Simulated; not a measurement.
# Cu2AsSe4, PBE: a self-consistent calculation at fixed positions

Program: an electronic-structure code (development build), plane waves with its own PAW datasets. The cell is a crystal's, with a point defect. It was generated, and needn't be a real material.

## Input

Lengths are in Å, energies in eV and positions fractional. Keys for the starting density, mixing and convergence are left out.

```yaml
crystal:
  lattice:
    - [-0.054831, 5.372097, -0.083788]
    - [5.302801, -0.054831, 0.05204]
    - [2.572758, 2.741113, -5.655182]
  atoms:
    - { symbol: Cu, position: [0.338368, 0.785145, 0.451627] }
    - { symbol: Cu, position: [0.760806, 0.270251, 0.491077] }
    - { symbol: As, position: [0.465177, 0.538891, 0.971222] }
    - { symbol: Se, position: [0.3732, 0.387529, 0.768947] }
    - { symbol: Se, position: [0.617328, 0.156052, 0.260688] }
    - { symbol: Se, position: [0.8511, 0.803454, 0.75609] }
    - { symbol: Se, position: [0.092603, 0.605777, 0.254999] }
kpoints:
  mp_grid: { grid: [4, 4, 3], shift: [0.5, 0.0, 0.0] }
magnetization:
  spin_polarized: false
scf:
  occupations: { method: fermi_dirac }
  lower_state_search: "off"
hamiltonian:
  pseudopotentials: { kind: paw }
  xc: pbe
basis:
  ecutwfc: 420
```

## Result

- Free energy: -39980.0228 eV per cell, -5711.4318 eV per atom (its zero depends on the PAW datasets)
- Energy extrapolated to zero smearing: -39979.9541 eV per cell
- Valence electrons: 117
- k-points at the start of the run: 24
- Spin: not polarised

Electrons near each atom are the smooth valence density's integral over a sphere (radii in Å: Cu 1.40, As 1.40, Se 1.40). The spheres may overlap, only waves up to 11 Å⁻¹ are summed, and the values aren't ionic charges.

| Atom | Electrons |
|---|---|
| Cu 1 | 18.81 |
| Cu 2 | 18.94 |
| As 3 | 14.95 |
| Se 4 | 15.44 |
| Se 5 | 15.33 |
| Se 6 | 15.30 |
| Se 7 | 15.32 |

Long-wave Fourier components of the smooth valence density, as its integral over the cell times exp(-iG·r), in electrons:

| h k l | d, Å | Re | Im |
|---|---|---|---|
| 0 0 1 | 5.637 | -20.3 | -3.92 |
| 1 0 1 | 4.905 | -7.58 | -9.14 |
| 0 1 0 | 4.832 | -19.4 | 3.82 |
| 1 0 0 | 4.792 | -19.9 | 2.76 |
| 0 1 1 | 4.764 | -17.9 | -1.93 |
| 1 -1 0 | 3.811 | -20.9 | 2.81 |
| 1 1 1 | 3.735 | -17.3 | 7.83 |
| 1 -1 1 | 3.209 | 39.6 | 52.0 |
| 1 1 2 | 3.125 | 40.9 | -42.1 |
| 1 0 2 | 3.123 | -7.83 | -9.96 |
| 1 -1 -1 | 3.108 | 40.5 | -49.2 |
| 1 1 0 | 3.102 | 27.6 | 28.2 |
| 0 1 -1 | 3.093 | -9.12 | 8.11 |
| 0 1 2 | 3.039 | -6.74 | -4.81 |

This state isn't known to be the ground state.
